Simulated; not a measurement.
# FS2Na, PBE: a self-consistent calculation at fixed positions

Program: an electronic-structure code (development build), plane waves with its own PAW datasets. The cell is a known structure type with other elements put in, at an estimated volume. It was generated, and needn't be a real material.

## Input

Lengths are in Å, energies in eV and positions fractional. Keys for the starting density, mixing and convergence are left out.

```yaml
crystal:
  lattice:
    - [3.652077, 0.0, 0.0]
    - [-1.826039, 3.162793, 0.0]
    - [-1.826039, 1.054264, 6.158569]
  atoms:
    - { symbol: F, position: [0.0, 0.0, 0.0] }
    - { symbol: S, position: [0.25723, 0.74277, 0.77169] }
    - { symbol: S, position: [0.74277, 0.25723, 0.22831] }
    - { symbol: Na, position: [0.5, 0.5, 0.5] }
kpoints:
  mp_grid: { grid: [6, 6, 3], shift: [0.0, 0.0, 0.0] }
magnetization:
  spin_polarized: false
scf:
  occupations: { method: fermi_dirac, width: 0.0273 }
  lower_state_search: "off"
hamiltonian:
  pseudopotentials: { kind: paw }
  xc: pbe
basis:
  ecutwfc: 420
```

## Result

- Free energy: -4094.2177 eV per cell, -1023.5544 eV per atom (its zero depends on the PAW datasets)
- Energy extrapolated to zero smearing: -4094.2083 eV per cell
- Valence electrons: 28
- k-points at the start of the run: 34
- Spin: not polarised

Electrons near each atom are the smooth valence density's integral over a sphere (radii in Å: F 0.96, S 1.32, Na 1.40). The spheres may overlap, only waves up to 11 Å⁻¹ are summed, and the values aren't ionic charges.

| Atom | Electrons |
|---|---|
| F 1 | 6.47 |
| S 2 | 4.86 |
| S 3 | 4.86 |
| Na 4 | 8.50 |

Long-wave Fourier components of the smooth valence density, as its integral over the cell times exp(-iG·r), in electrons:

| h k l | d, Å | Re | Im |
|---|---|---|---|
| 0 0 1 | 6.159 | -0.22 | 0.00 |
| 0 1 0 | 3.117 | -1.49 | 0.00 |
| 1 -1 -1 | 3.117 | -1.49 | 0.00 |
| 1 0 0 | 3.117 | -1.49 | 0.00 |
| 0 0 2 | 3.079 | 7.06 | 0.00 |
| 1 -1 0 | 2.992 | 7.06 | 0.00 |
| 0 1 1 | 2.992 | 7.06 | 0.00 |
| 1 0 -1 | 2.992 | 7.06 | 0.00 |
| 0 1 -1 | 2.610 | 14.9 | 0.00 |
| 1 0 1 | 2.610 | 14.9 | 0.00 |
| 1 -1 -2 | 2.610 | 14.9 | 0.00 |
| 1 -1 1 | 2.403 | -1.93 | 0.00 |
| 0 1 2 | 2.403 | -1.93 | 0.00 |
| 1 0 -2 | 2.403 | -1.93 | 0.00 |

This state isn't known to be the ground state.
